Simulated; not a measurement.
# P6La6H2C2, a composed functional: a self-consistent calculation at fixed positions

Program: an electronic-structure code (development build), plane waves with its own PAW datasets. The cell is a known structure type with other elements put in, then strained and with its atoms displaced. It was generated, and needn't be a real material.

## Input

Lengths are in Å, energies in eV and positions fractional. Keys for the starting density, mixing and convergence are left out.

```yaml
crystal:
  lattice:
    - [7.619999, -0.074428, -0.144954]
    - [-0.035222, 3.552728, -0.044117]
    - [-2.171755, -0.107143, 10.408434]
  atoms:
    - { symbol: P, position: [0.634479, 0.756852, 0.592514] }
    - { symbol: P, position: [0.363423, 0.253763, 0.406291] }
    - { symbol: La, position: [0.281446, 0.768601, 0.596546] }
    - { symbol: La, position: [0.715616, 0.257096, 0.395805] }
    - { symbol: P, position: [0.086655, 0.239638, 0.119516] }
    - { symbol: P, position: [0.900996, 0.721093, 0.876928] }
    - { symbol: La, position: [0.615764, 0.234375, 0.809457] }
    - { symbol: La, position: [0.39785, 0.74682, 0.188847] }
    - { symbol: P, position: [0.030131, 0.234088, 0.637326] }
    - { symbol: P, position: [0.977181, 0.766583, 0.368182] }
    - { symbol: La, position: [0.20335, 0.256834, 0.887937] }
    - { symbol: La, position: [0.796812, 0.748083, 0.110443] }
    - { symbol: H, position: [0.526417, 0.241167, 0.041542] }
    - { symbol: H, position: [0.469526, 0.762974, 0.959099] }
    - { symbol: C, position: [0.39143, 0.746302, 0.820843] }
    - { symbol: C, position: [0.609479, 0.244872, 0.182103] }
kpoints:
  mp_grid: { grid: [3, 5, 2], shift: [0.5, 0.5, 0.0] }
magnetization:
  spin_polarized: false
scf:
  occupations: { method: fermi_dirac }
  lower_state_search: "off"
hamiltonian:
  pseudopotentials: { kind: paw }
  xc: { exchange: { b88: 0.12, pbe: 0.88 }, correlation: pbe }
basis:
  ecutwfc: 420
```

## Result

- Free energy: -42588.7037 eV per cell, -2661.7940 eV per atom (its zero depends on the PAW datasets)
- Energy extrapolated to zero smearing: -42588.5586 eV per cell
- Valence electrons: 106
- k-points at the start of the run: 16
- Spin: not polarised

Electrons near each atom are the smooth valence density's integral over a sphere (radii in Å: P 1.39, La 1.40, H 0.66, C 1.06). The spheres may overlap, only waves up to 11 Å⁻¹ are summed, and the values aren't ionic charges.

| Atom | Electrons |
|---|---|
| P 1 | 4.46 |
| P 2 | 4.46 |
| La 3 | 8.59 |
| La 4 | 8.62 |
| P 5 | 4.51 |
| P 6 | 4.57 |
| La 7 | 8.52 |
| La 8 | 8.51 |
| P 9 | 4.45 |
| P 10 | 4.43 |
| La 11 | 8.54 |
| La 12 | 8.54 |
| H 13 | 0.64 |
| H 14 | 0.64 |
| C 15 | 3.84 |
| C 16 | 3.92 |

Long-wave Fourier components of the smooth valence density, as its integral over the cell times exp(-iG·r), in electrons:

| h k l | d, Å | Re | Im |
|---|---|---|---|
| 0 0 1 | 10.363 | 4.41 | -0.15 |
| 1 0 0 | 7.428 | -10.0 | 0.61 |
| 1 0 -1 | 6.798 | -7.54 | 0.11 |
| 1 0 1 | 5.485 | 10.2 | 1.19 |
| 0 0 2 | 5.181 | -4.71 | 0.28 |
| 1 0 -2 | 4.780 | 10.4 | -1.05 |
| 1 0 2 | 3.864 | 4.47 | -0.82 |
| 2 0 -1 | 3.774 | -4.53 | 1.40 |
| 2 0 0 | 3.714 | -8.40 | -0.42 |
| 0 1 0 | 3.551 | 0.86 | -0.04 |
| 0 0 3 | 3.454 | -14.2 | -0.13 |
| 1 0 -3 | 3.439 | -5.52 | 0.71 |
| 2 0 -2 | 3.399 | -7.23 | 1.42 |
| 0 1 -1 | 3.386 | -2.72 | -0.57 |

This state isn't known to be the ground state.
